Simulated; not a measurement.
# Rh4Sr2, PBE: a self-consistent calculation at fixed positions

Program: an electronic-structure code (development build), plane waves with its own PAW datasets. The cell is a slab in vacuum. It was generated, and needn't be a real material.

## Input

Lengths are in Å, energies in eV and positions fractional. Keys for the starting density, mixing and convergence are left out.

```yaml
crystal:
  lattice:
    - [5.443757, 0.0, 0.0]
    - [-2.76369, -4.728892, 0.0]
    - [0.0, 0.0, 19.87669124]
  atoms:
    - { symbol: Rh, position: [0.817657, 0.700727, 0.43918233] }
    - { symbol: Rh, position: [0.312959, 0.700346, 0.43268445] }
    - { symbol: Rh, position: [0.31043, 0.186631, 0.42763657] }
    - { symbol: Rh, position: [0.126088, 0.834536, 0.54690526] }
    - { symbol: Sr, position: [0.829938, 0.209635, 0.50985502] }
    - { symbol: Sr, position: [0.485288, 0.51945, 0.57236343] }
kpoints:
  mp_grid: { grid: [4, 4, 1], shift: [0.0, 0.0, 0.0] }
magnetization:
  spin_polarized: false
scf:
  occupations: { method: fermi_dirac, width: 0.0156 }
  lower_state_search: "off"
hamiltonian:
  pseudopotentials: { kind: paw }
  xc: pbe
efield:
  axis: 3
  dipole_correction: true
  amplitude: -0.029
basis:
  ecutwfc: 420
```

## Result

- Free energy: -32696.1032 eV per cell, -5449.3505 eV per atom (its zero depends on the PAW datasets)
- Energy extrapolated to zero smearing: -32696.0971 eV per cell
- Valence electrons: 88
- k-points at the start of the run: 10
- Spin: not polarised

Electrons near each atom are the smooth valence density's integral over a sphere (radii in Å: Rh 1.40, Sr 1.40). The spheres may overlap, only waves up to 11 Å⁻¹ are summed, and the values aren't ionic charges.

| Atom | Electrons |
|---|---|
| Rh 1 | 16.13 |
| Rh 2 | 16.05 |
| Rh 3 | 16.01 |
| Rh 4 | 16.14 |
| Sr 5 | 8.18 |
| Sr 6 | 8.11 |

Long-wave Fourier components of the smooth valence density, as its integral over the cell times exp(-iG·r), in electrons:

| h k l | d, Å | Re | Im |
|---|---|---|---|
| 0 0 1 | 19.877 | -80.6 | -10.8 |
| 0 0 2 | 9.938 | 60.7 | 18.9 |
| 0 0 3 | 6.626 | -33.8 | -22.2 |
| 0 0 4 | 4.969 | 6.45 | 20.1 |
| 1 -1 0 | 4.736 | 7.67 | -17.4 |
| 0 1 0 | 4.729 | -1.08 | 19.9 |
| 1 0 0 | 4.700 | 1.68 | -17.6 |
| 1 -1 1 | 4.607 | -7.31 | 13.7 |
| 1 -1 -1 | 4.607 | -5.32 | 18.3 |
| 0 1 1 | 4.601 | 1.79 | -18.2 |
| 0 1 -1 | 4.601 | -0.64 | -18.5 |
| 1 0 1 | 4.574 | -5.77 | 17.9 |
| 1 0 -1 | 4.574 | 0.89 | 13.0 |
| 1 -1 2 | 4.275 | 4.11 | -7.70 |

This state isn't known to be the ground state.
